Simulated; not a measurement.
# Te2Sr2Ag2, PBE: a self-consistent calculation at fixed positions

Program: an electronic-structure code (development build), plane waves with its own PAW datasets. The cell is a known structure type with other elements put in, at an estimated volume. It was generated, and needn't be a real material.

## Input

Lengths are in Å, energies in eV and positions fractional. Keys for the starting density, mixing and convergence are left out.

```yaml
crystal:
  lattice:
    - [4.746365, 0.0, 0.0]
    - [-2.373182, 4.110477, 0.0]
    - [0.0, 0.0, 8.859737]
  atoms:
    - { symbol: Te, position: [0.3333, 0.6667, 0.25] }
    - { symbol: Te, position: [0.6666, 0.3333, 0.75] }
    - { symbol: Sr, position: [0.0, 0.0, 0.0] }
    - { symbol: Sr, position: [0.0, 0.0, 0.5] }
    - { symbol: Ag, position: [0.3333, 0.6667, 0.75] }
    - { symbol: Ag, position: [0.6666, 0.3333, 0.25] }
kpoints:
  mp_grid: { grid: [5, 5, 2], shift: [0.0, 0.0, 0.5] }
magnetization:
  spin_polarized: false
scf:
  occupations: { method: fermi_dirac }
  lower_state_search: "off"
hamiltonian:
  pseudopotentials: { kind: paw }
  xc: pbe
basis:
  ecutwfc: 420
```

## Result

- Free energy: -36233.5999 eV per cell, -6038.9333 eV per atom (its zero depends on the PAW datasets)
- Energy extrapolated to zero smearing: -36233.5312 eV per cell
- Valence electrons: 90
- k-points at the start of the run: 9
- Spin: not polarised

Electrons near each atom are the smooth valence density's integral over a sphere (radii in Å: Te 1.40, Sr 1.40, Ag 1.40). The spheres may overlap, only waves up to 11 Å⁻¹ are summed, and the values aren't ionic charges.

| Atom | Electrons |
|---|---|
| Te 1 | 14.18 |
| Te 2 | 14.18 |
| Sr 3 | 8.02 |
| Sr 4 | 8.02 |
| Ag 5 | 18.14 |
| Ag 6 | 18.14 |

Long-wave Fourier components of the smooth valence density, as its integral over the cell times exp(-iG·r), in electrons:

| h k l | d, Å | Re | Im |
|---|---|---|---|
| 0 0 2 | 4.430 | -42.3 | 0.00 |
| 0 1 0 | 4.111 | -14.4 | 0.00 |
| 1 0 0 | 4.111 | -14.4 | -0.01 |
| 1 -1 0 | 4.111 | -14.4 | -0.01 |
| 0 1 1 | 3.729 | -5.80 | 0.00 |
| 0 1 -1 | 3.729 | 5.80 | 0.00 |
| 1 0 1 | 3.729 | 5.79 | 0.00 |
| 1 0 -1 | 3.729 | -5.79 | 0.00 |
| 1 -1 1 | 3.729 | -5.79 | 0.00 |
| 1 -1 -1 | 3.729 | 5.79 | 0.00 |
| 0 1 2 | 3.013 | 31.2 | 0.00 |
| 0 1 -2 | 3.013 | 31.2 | 0.00 |
| 1 0 2 | 3.013 | 31.3 | 0.01 |
| 1 0 -2 | 3.013 | 31.3 | 0.01 |

This state isn't known to be the ground state.
